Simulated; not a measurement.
# TmAg2Si2, PBE: a self-consistent calculation at fixed positions

Program: an electronic-structure code (development build), plane waves with its own PAW datasets. The cell is a known structure type with other elements put in, then strained and with its atoms displaced. It was generated, and needn't be a real material.

## Input

Lengths are in Å, energies in eV and positions fractional. Keys for the starting density, mixing and convergence are left out.

```yaml
crystal:
  lattice:
    - [0.053262, 4.146576, -0.031061]
    - [4.208311, 0.053262, -0.110284]
    - [2.275834, 2.140771, -5.602265]
  atoms:
    - { symbol: Tm, position: [0.893622, 0.0012, 0.060112] }
    - { symbol: Ag, position: [0.750886, 0.186329, 0.488104] }
    - { symbol: Ag, position: [0.211654, 0.787339, 0.473736] }
    - { symbol: Si, position: [0.335653, 0.325255, 0.272247] }
    - { symbol: Si, position: [0.598207, 0.667489, 0.741621] }
kpoints:
  mp_grid: { grid: [5, 5, 3], shift: [0.5, 0.5, 0.5] }
magnetization:
  spin_polarized: false
scf:
  occupations: { method: fermi_dirac }
  lower_state_search: "off"
hamiltonian:
  pseudopotentials: { kind: paw }
  xc: pbe
basis:
  ecutwfc: 420
```

## Result

- Free energy: -29362.4610 eV per cell, -5872.4922 eV per atom (its zero depends on the PAW datasets)
- Energy extrapolated to zero smearing: -29362.2608 eV per cell
- Valence electrons: 69
- k-points at the start of the run: 38
- Spin: not polarised

Electrons near each atom are the smooth valence density's integral over a sphere (radii in Å: Tm 1.40, Ag 1.40, Si 1.40). The spheres may overlap, only waves up to 11 Å⁻¹ are summed, and the values aren't ionic charges.

| Atom | Electrons |
|---|---|
| Tm 1 | 20.83 |
| Ag 2 | 18.66 |
| Ag 3 | 18.60 |
| Si 4 | 3.96 |
| Si 5 | 3.61 |

Long-wave Fourier components of the smooth valence density, as its integral over the cell times exp(-iG·r), in electrons:

| h k l | d, Å | Re | Im |
|---|---|---|---|
| 0 0 1 | 5.526 | -14.9 | -11.4 |
| 0 1 1 | 3.998 | 5.62 | -8.39 |
| 1 0 1 | 3.899 | 9.84 | 3.59 |
| 1 0 0 | 3.864 | 15.1 | 11.0 |
| 0 1 0 | 3.862 | 25.2 | 0.55 |
| 1 1 1 | 2.989 | -6.47 | -3.05 |
| 1 -1 0 | 2.915 | -8.37 | 9.24 |
| 0 1 2 | 2.845 | 17.3 | -8.91 |
| 1 0 2 | 2.773 | 21.1 | 0.62 |
| 0 0 2 | 2.763 | 32.0 | -4.61 |
| 1 0 -1 | 2.735 | 6.82 | 13.2 |
| 0 1 -1 | 2.701 | 6.89 | 5.76 |
| 1 1 2 | 2.682 | 35.6 | 8.36 |
| 1 -1 -1 | 2.607 | 27.9 | 10.8 |

This state isn't known to be the ground state.
